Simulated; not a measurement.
# Mn11P6, PBE: a self-consistent calculation at fixed positions

Program: an electronic-structure code (development build), plane waves with its own PAW datasets. The cell is a crystal's, with a point defect. It was generated, and needn't be a real material.

## Input

Lengths are in Å, energies in eV and positions fractional. Keys for the starting density, mixing and convergence are left out.

```yaml
crystal:
  lattice:
    - [6.216461, 0.016957, 0.00431]
    - [-3.091095, 5.360587, 3.514165]
    - [0.0049, -0.002202, 7.035997]
  atoms:
    - { symbol: Mn, position: [0.733147, 0.983475, 0.99831] }
    - { symbol: Mn, position: [0.745093, 0.002638, 0.480927] }
    - { symbol: Mn, position: [0.999173, 0.739555, 0.112071] }
    - { symbol: Mn, position: [0.002829, 0.741893, 0.630097] }
    - { symbol: Mn, position: [0.281071, 0.274762, 0.367277] }
    - { symbol: Mn, position: [0.249454, 0.25515, 0.876565] }
    - { symbol: P, position: [0.328444, 0.659001, 0.219099] }
    - { symbol: P, position: [0.31691, 0.659861, 0.726118] }
    - { symbol: P, position: [0.671444, 0.321495, 0.275591] }
    - { symbol: P, position: [0.6702, 0.34469, 0.753712] }
    - { symbol: Mn, position: [0.401102, 0.001455, 0.25368] }
    - { symbol: Mn, position: [0.995321, 0.403884, 0.048558] }
    - { symbol: Mn, position: [0.991149, 0.406326, 0.546113] }
    - { symbol: Mn, position: [0.603322, 0.60562, 0.449259] }
    - { symbol: Mn, position: [0.581053, 0.57577, 0.962949] }
    - { symbol: P, position: [0.998763, 0.989106, 0.273464] }
    - { symbol: P, position: [0.981145, 0.982462, 0.754065] }
kpoints:
  mp_grid: { grid: [4, 4, 3], shift: [0.0, 0.5, 0.0] }
magnetization:
  spin_polarized: false
scf:
  occupations: { method: fermi_dirac, width: 0.0754 }
  lower_state_search: "off"
hamiltonian:
  pseudopotentials: { kind: paw }
  xc: pbe
total_charge: 2
basis:
  ecutwfc: 420
```

## Result

- Free energy: -47448.9748 eV per cell, -2791.1162 eV per atom (its zero depends on the PAW datasets)
- Energy extrapolated to zero smearing: -47448.6085 eV per cell
- Valence electrons: 193
- k-points at the start of the run: 24
- Spin: not polarised

Electrons near each atom are the smooth valence density's integral over a sphere (radii in Å: Mn 1.40, P 1.39). The spheres may overlap, only waves up to 11 Å⁻¹ are summed, and the values aren't ionic charges.

| Atom | Electrons |
|---|---|
| Mn 1 | 14.58 |
| Mn 2 | 14.82 |
| Mn 3 | 14.67 |
| Mn 4 | 14.90 |
| Mn 5 | 14.69 |
| Mn 6 | 14.57 |
| P 7 | 4.91 |
| P 8 | 4.74 |
| P 9 | 5.10 |
| P 10 | 4.79 |
| Mn 11 | 14.51 |
| Mn 12 | 14.60 |
| Mn 13 | 14.51 |
| Mn 14 | 14.59 |
| Mn 15 | 14.50 |
| P 16 | 5.10 |
| P 17 | 4.96 |

Long-wave Fourier components of the smooth valence density, as its integral over the cell times exp(-iG·r), in electrons:

| h k l | d, Å | Re | Im |
|---|---|---|---|
| 0 0 1 | 5.887 | 0.82 | -15.5 |
| 0 1 1 | 5.884 | -2.29 | -12.8 |
| 1 0 0 | 5.393 | 16.2 | 8.18 |
| 0 1 0 | 5.370 | -8.72 | 1.00 |
| 1 -1 0 | 5.367 | 17.0 | 5.65 |
| 1 0 1 | 4.662 | -5.01 | 11.4 |
| 1 -1 -1 | 4.655 | 6.95 | -8.54 |
| 1 1 1 | 3.527 | -5.55 | 9.84 |
| 1 0 -1 | 3.526 | 5.30 | -14.5 |
| 0 1 2 | 3.518 | 12.9 | 7.33 |
| 1 -1 1 | 3.514 | -2.97 | 8.05 |
| 1 -2 -1 | 3.510 | 6.38 | -6.45 |
| 0 1 -1 | 3.192 | -0.02 | 10.9 |
| 0 2 1 | 3.190 | 1.22 | -9.92 |

This state isn't known to be the ground state.
